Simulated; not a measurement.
# SrHfO3, a composed functional: a self-consistent calculation at fixed positions

Program: an electronic-structure code (development build), plane waves with its own PAW datasets. The cell is disordered. It was generated, and needn't be a real material.

## Input

Lengths are in Å, energies in eV and positions fractional. Keys for the starting density, mixing and convergence are left out.

```yaml
crystal:
  lattice:
    - [3.381309, 0.624853, -0.280013]
    - [-0.040009, 5.615826, -0.301547]
    - [0.55875, -0.711697, 4.017923]
  atoms:
    - { symbol: Sr, position: [0.298892, 0.85716, 0.626636] }
    - { symbol: Hf, position: [0.161395, 0.435316, 0.99564] }
    - { symbol: O, position: [0.7578, 0.443761, 0.477235] }
    - { symbol: O, position: [0.705203, 0.181232, 0.600923] }
    - { symbol: O, position: [0.721918, 0.11931, 0.001314] }
kpoints:
  mp_grid: { grid: [5, 4, 5], shift: [0.0, 0.5, 0.0] }
magnetization:
  spin_polarized: false
scf:
  occupations: { method: fermi_dirac, width: 0.0226 }
  lower_state_search: "off"
hamiltonian:
  pseudopotentials: { kind: paw }
  xc: { exchange: r2scan, correlation: pbesol }
basis:
  ecutwfc: 500
```

## Result

- Free energy: -21012.3776 eV per cell, -4202.4755 eV per atom (its zero depends on the PAW datasets)
- Energy extrapolated to zero smearing: -21012.3745 eV per cell
- Valence electrons: 54
- k-points at the start of the run: 50
- Spin: not polarised

Electrons near each atom are the smooth valence density's integral over a sphere (radii in Å: Sr 1.40, Hf 1.40, O 0.95). The spheres may overlap, only waves up to 11 Å⁻¹ are summed, and the values aren't ionic charges.

| Atom | Electrons |
|---|---|
| Sr 1 | 8.19 |
| Hf 2 | 23.61 |
| O 3 | 5.60 |
| O 4 | 5.57 |
| O 5 | 5.58 |

Long-wave Fourier components of the smooth valence density, as the integral over the cell of the density times exp(-iG·r), in electrons:

| h k l | d, Å | Re | Im |
|---|---|---|---|
| 0 1 0 | 5.381 | -14.6 | -13.5 |
| 0 0 1 | 4.004 | 12.0 | 7.04 |
| 0 1 -1 | 3.646 | -13.1 | -12.7 |
| 1 0 0 | 3.387 | 6.22 | -6.87 |
| 1 1 0 | 3.146 | -4.48 | 8.38 |
| 0 1 1 | 2.904 | -11.8 | -4.15 |
| 0 2 0 | 2.690 | 10.9 | 10.9 |
| 1 0 1 | 2.674 | 10.7 | -15.4 |
| 1 -1 0 | 2.651 | -14.9 | 13.6 |
| 1 1 -1 | 2.570 | -15.5 | 13.4 |
| 0 2 -1 | 2.522 | 11.1 | 6.77 |
| 1 0 -1 | 2.506 | 7.50 | -12.3 |
| 1 -1 1 | 2.402 | 1.03 | 16.4 |
| 1 1 1 | 2.387 | -14.5 | 17.4 |

This state isn't known to be the ground state.
